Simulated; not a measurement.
# B4Tb2C4, PBE +U: a self-consistent calculation at fixed positions

Program: an electronic-structure code (development build), plane waves with its own PAW datasets. The cell is a known structure type with other elements put in, at an estimated volume. It was generated, and needn't be a real material.

## Input

Lengths are in Å, energies in eV and positions fractional. Keys for the starting density, mixing and convergence are left out.

```yaml
crystal:
  lattice:
    - [5.41486097, 0.0, 0.0]
    - [0.0, 5.41486097, 0.0]
    - [0.0, 0.0, 3.56039182]
  atoms:
    - { symbol: B, position: [0.3624, 0.8624, 0.5] }
    - { symbol: B, position: [0.1376, 0.3624, 0.5] }
    - { symbol: B, position: [0.6376, 0.1376, 0.5] }
    - { symbol: B, position: [0.8624, 0.6376, 0.5] }
    - { symbol: Tb, position: [0.0, 0.0, 0.0], spin: 6.0 }
    - { symbol: Tb, position: [0.5, 0.5, 0.0], spin: 6.0 }
    - { symbol: C, position: [0.1619, 0.6619, 0.5] }
    - { symbol: C, position: [0.3381, 0.1619, 0.5] }
    - { symbol: C, position: [0.8381, 0.3381, 0.5] }
    - { symbol: C, position: [0.6619, 0.8381, 0.5] }
kpoints:
  mp_grid: { grid: [4, 4, 5], shift: [0.5, 0.5, 0.5] }
magnetization:
  spin_polarized: true
scf:
  occupations: { method: fermi_dirac }
hamiltonian:
  pseudopotentials: { kind: paw }
  xc: pbe
  hubbard:
    projectors: all-electron-ortho-atomic
    sites: [{ species: Tb, l: f, u_eff: 5.1 }]
basis:
  ecutwfc: 420
```

## Result

- Free energy: -21518.4079 eV per cell, -2151.8408 eV per atom (its zero depends on the PAW datasets)
- Energy extrapolated to zero smearing: -21518.3744 eV per cell
- Valence electrons: 66
- k-points at the start of the run: 40 (the crystal's symmetry wasn't imposed)
- Spin: collinear
- Total spin moment of the cell: about 12.3 μB

Electrons near each atom are the smooth valence density's integral over a sphere (radii in Å: B 1.15, Tb 1.40, C 1.06). The spheres may overlap, only waves up to 11 Å⁻¹ are summed, and the values aren't ionic charges. The spin moments are the program's own, from other spheres that don't overlap.

| Atom | Electrons | Spin moment, μB |
|---|---|---|
| B 1 | 3.73 | 0.00 |
| B 2 | 3.72 | 0.00 |
| B 3 | 3.73 | 0.00 |
| B 4 | 3.72 | 0.00 |
| Tb 5 | 16.81 | 6.02 |
| Tb 6 | 16.81 | 6.02 |
| C 7 | 4.26 | -0.01 |
| C 8 | 4.26 | -0.01 |
| C 9 | 4.26 | -0.01 |
| C 10 | 4.26 | -0.01 |

Long-wave Fourier components of the smooth valence density, as its integral over the cell times exp(-iG·r), in electrons:

| h k l | d, Å | Re | Im |
|---|---|---|---|
| 1 1 0 | 3.829 | 20.7 | 0.00 |
| 1 -1 0 | 3.829 | 20.7 | 0.00 |
| 0 0 1 | 3.560 | 7.93 | 0.00 |
| 0 2 0 | 2.707 | 16.3 | 0.00 |
| 2 0 0 | 2.707 | 16.3 | 0.00 |
| 1 1 1 | 2.607 | 24.4 | 0.00 |
| 1 1 -1 | 2.607 | 24.4 | 0.00 |
| 1 -1 1 | 2.607 | 24.4 | 0.00 |
| 1 -1 -1 | 2.607 | 24.4 | 0.00 |
| 1 2 0 | 2.422 | -2.86 | 0.00 |
| 1 -2 0 | 2.422 | 2.85 | 0.00 |
| 2 1 0 | 2.422 | 2.86 | 0.00 |
| 2 -1 0 | 2.422 | -2.85 | 0.00 |
| 0 2 1 | 2.155 | 19.9 | 0.00 |

This state isn't known to be the ground state. An open f shell has many self-consistent states, and a run often ends in a higher one.
